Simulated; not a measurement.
# Tb4S8Mg2, revPBE: a self-consistent calculation at fixed positions

Program: an electronic-structure code (development build), plane waves with its own PAW datasets. The cell is a known structure type with other elements put in, then strained and with its atoms displaced. It was generated, and needn't be a real material.

## Input

Lengths are in Å, energies in eV and positions fractional. Keys for the starting density, mixing and convergence are left out.

```yaml
crystal:
  lattice:
    - [-0.001459, 5.368326, 5.40444]
    - [5.368886, -0.001721, 5.404702]
    - [5.374511, 5.374212, -0.007346]
  atoms:
    - { symbol: Tb, position: [0.622233, 0.626391, 0.625236] }
    - { symbol: Tb, position: [0.133235, 0.621663, 0.631753] }
    - { symbol: Tb, position: [0.624186, 0.62618, 0.123528] }
    - { symbol: Tb, position: [0.621899, 0.125795, 0.628728] }
    - { symbol: S, position: [0.375238, 0.371811, 0.367558] }
    - { symbol: S, position: [0.372991, 0.873703, 0.877029] }
    - { symbol: S, position: [0.366639, 0.376258, 0.878502] }
    - { symbol: S, position: [0.882118, 0.364809, 0.878404] }
    - { symbol: S, position: [0.884467, 0.375928, 0.365273] }
    - { symbol: S, position: [0.878978, 0.879137, 0.873759] }
    - { symbol: S, position: [0.38113, 0.884723, 0.36411] }
    - { symbol: S, position: [0.87661, 0.871752, 0.369453] }
    - { symbol: Mg, position: [0.006722, 0.997373, 0.998357] }
    - { symbol: Mg, position: [0.255448, 0.247064, 0.248251] }
kpoints:
  mp_grid: { grid: [3, 3, 3], shift: [0.5, 0.5, 0.5] }
magnetization:
  spin_polarized: false
scf:
  occupations: { method: fermi_dirac }
  lower_state_search: "off"
hamiltonian:
  pseudopotentials: { kind: paw }
  xc: revpbe
basis:
  ecutwfc: 420
```

## Result

- Free energy: -50896.6001 eV per cell, -3635.4714 eV per atom (its zero depends on the PAW datasets)
- Energy extrapolated to zero smearing: -50895.0377 eV per cell
- Valence electrons: 144
- k-points at the start of the run: 14
- Spin: not polarised

Electrons near each atom are the smooth valence density's integral over a sphere (radii in Å: Tb 1.40, S 1.32, Mg 1.40). The spheres may overlap, only waves up to 11 Å⁻¹ are summed, and the values aren't ionic charges.

| Atom | Electrons |
|---|---|
| Tb 1 | 16.90 |
| Tb 2 | 16.91 |
| Tb 3 | 16.92 |
| Tb 4 | 16.90 |
| S 5 | 5.46 |
| S 6 | 5.50 |
| S 7 | 5.51 |
| S 8 | 5.46 |
| S 9 | 5.45 |
| S 10 | 5.47 |
| S 11 | 5.49 |
| S 12 | 5.44 |
| Mg 13 | 9.46 |
| Mg 14 | 9.51 |

Long-wave Fourier components of the smooth valence density, as its integral over the cell times exp(-iG·r), in electrons:

| h k l | d, Å | Re | Im |
|---|---|---|---|
| 0 0 1 | 6.224 | -12.4 | 14.4 |
| 0 1 0 | 6.216 | -13.8 | 13.9 |
| 1 0 0 | 6.215 | -15.1 | 12.3 |
| 1 1 1 | 6.213 | -14.6 | -12.9 |
| 1 1 0 | 5.408 | -0.36 | -0.07 |
| 0 1 1 | 5.372 | -0.20 | -0.03 |
| 1 0 1 | 5.372 | 1.76 | -0.14 |
| 0 1 -1 | 3.814 | 15.5 | 0.62 |
| 1 0 -1 | 3.814 | 15.4 | -0.27 |
| 1 2 1 | 3.809 | 15.5 | -0.02 |
| 2 1 1 | 3.809 | 15.5 | 1.08 |
| 1 1 2 | 3.800 | 15.4 | -2.66 |
| 1 -1 0 | 3.797 | 15.5 | 0.87 |
| 1 1 -1 | 3.260 | 25.5 | -25.5 |

This state isn't known to be the ground state.
